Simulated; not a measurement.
# Cu4O4K4, a composed functional +U: a self-consistent calculation at fixed positions

Program: an electronic-structure code (development build), plane waves with its own PAW datasets. The cell is disordered. It was generated, and needn't be a real material.

## Input

Lengths are in Å, energies in eV and positions fractional. Keys for the starting density, mixing and convergence are left out.

```yaml
crystal:
  lattice:
    - [6.988019, -0.695322, -0.852783]
    - [-0.763842, 5.482202, -0.025408]
    - [0.048321, -0.079721, 6.53428]
  atoms:
    - { symbol: Cu, position: [0.573871, 0.155173, 0.946802] }
    - { symbol: Cu, position: [0.610572, 0.099481, 0.393233] }
    - { symbol: Cu, position: [0.94721, 0.273197, 0.843328] }
    - { symbol: Cu, position: [0.338175, 0.899902, 0.647045] }
    - { symbol: O, position: [0.077665, 0.623906, 0.709373] }
    - { symbol: O, position: [0.986355, 0.027469, 0.594278] }
    - { symbol: O, position: [0.886561, 0.36023, 0.494313] }
    - { symbol: O, position: [0.966617, 0.329884, 0.177493] }
    - { symbol: K, position: [0.714338, 0.662999, 0.661792] }
    - { symbol: K, position: [0.517282, 0.642037, 0.111737] }
    - { symbol: K, position: [0.250524, 0.369906, 0.47832] }
    - { symbol: K, position: [0.114558, 0.89987, 0.09455] }
kpoints:
  mp_grid: { grid: [3, 4, 3], shift: [0.0, 0.0, 0.5] }
magnetization:
  spin_polarized: false
scf:
  occupations: { method: fermi_dirac }
  lower_state_search: "off"
hamiltonian:
  pseudopotentials: { kind: paw }
  xc:
    exchange: { pbe: { weight: 1.0, kappa: 0.737, mu: 0.1377 } }
    correlation: pbe
  hubbard: { projectors: atomic, sites: [{ species: Cu, l: d, u_eff: 5.65 }] }
basis:
  ecutwfc: 420
```

## Result

- Free energy: -34652.1930 eV per cell, -2887.6827 eV per atom (its zero depends on the PAW datasets)
- Energy extrapolated to zero smearing: -34652.0697 eV per cell
- Valence electrons: 136
- k-points at the start of the run: 19
- Spin: not polarised

Electrons near each atom are the smooth valence density's integral over a sphere (radii in Å: Cu 1.40, O 0.95, K 1.40). The spheres may overlap, only waves up to 11 Å⁻¹ are summed, and the values aren't ionic charges.

| Atom | Electrons |
|---|---|
| Cu 1 | 18.19 |
| Cu 2 | 18.20 |
| Cu 3 | 18.30 |
| Cu 4 | 18.25 |
| O 5 | 5.37 |
| O 6 | 5.32 |
| O 7 | 5.28 |
| O 8 | 5.33 |
| K 9 | 7.92 |
| K 10 | 7.87 |
| K 11 | 7.94 |
| K 12 | 7.83 |

Eigenvalues of the Hubbard occupation matrices (for one spin):

- Cu 1 3d: 0.99 0.99 1.00 1.00 1.00
- Cu 2 3d: 0.98 0.99 0.99 1.00 1.00
- Cu 3 3d: 0.95 0.98 0.99 1.00 1.00
- Cu 4 3d: 0.98 0.99 0.99 1.00 1.00

Long-wave Fourier components of the smooth valence density, as the integral over the cell of the density times exp(-iG·r), in electrons:

| h k l | d, Å | Re | Im |
|---|---|---|---|
| 1 0 0 | 6.830 | -4.98 | 8.31 |
| 0 0 1 | 6.487 | -6.92 | 23.5 |
| 0 1 0 | 5.377 | 23.5 | -27.1 |
| 1 0 -1 | 5.012 | -3.16 | -4.47 |
| 1 -1 0 | 4.815 | -46.4 | 6.93 |
| 1 0 1 | 4.446 | 8.56 | 19.6 |
| 0 1 -1 | 4.235 | -1.72 | -12.3 |
| 0 1 1 | 4.051 | -7.99 | -7.32 |
| 1 -1 -1 | 3.950 | -0.54 | 9.20 |
| 1 1 0 | 3.809 | 0.49 | -11.3 |
| 1 -1 1 | 3.788 | 3.63 | -11.8 |
| 1 1 -1 | 3.437 | -10.1 | 0.10 |
| 2 0 0 | 3.415 | 25.5 | -9.88 |
| 2 -1 0 | 3.252 | 7.52 | 11.8 |

This state isn't known to be the ground state.
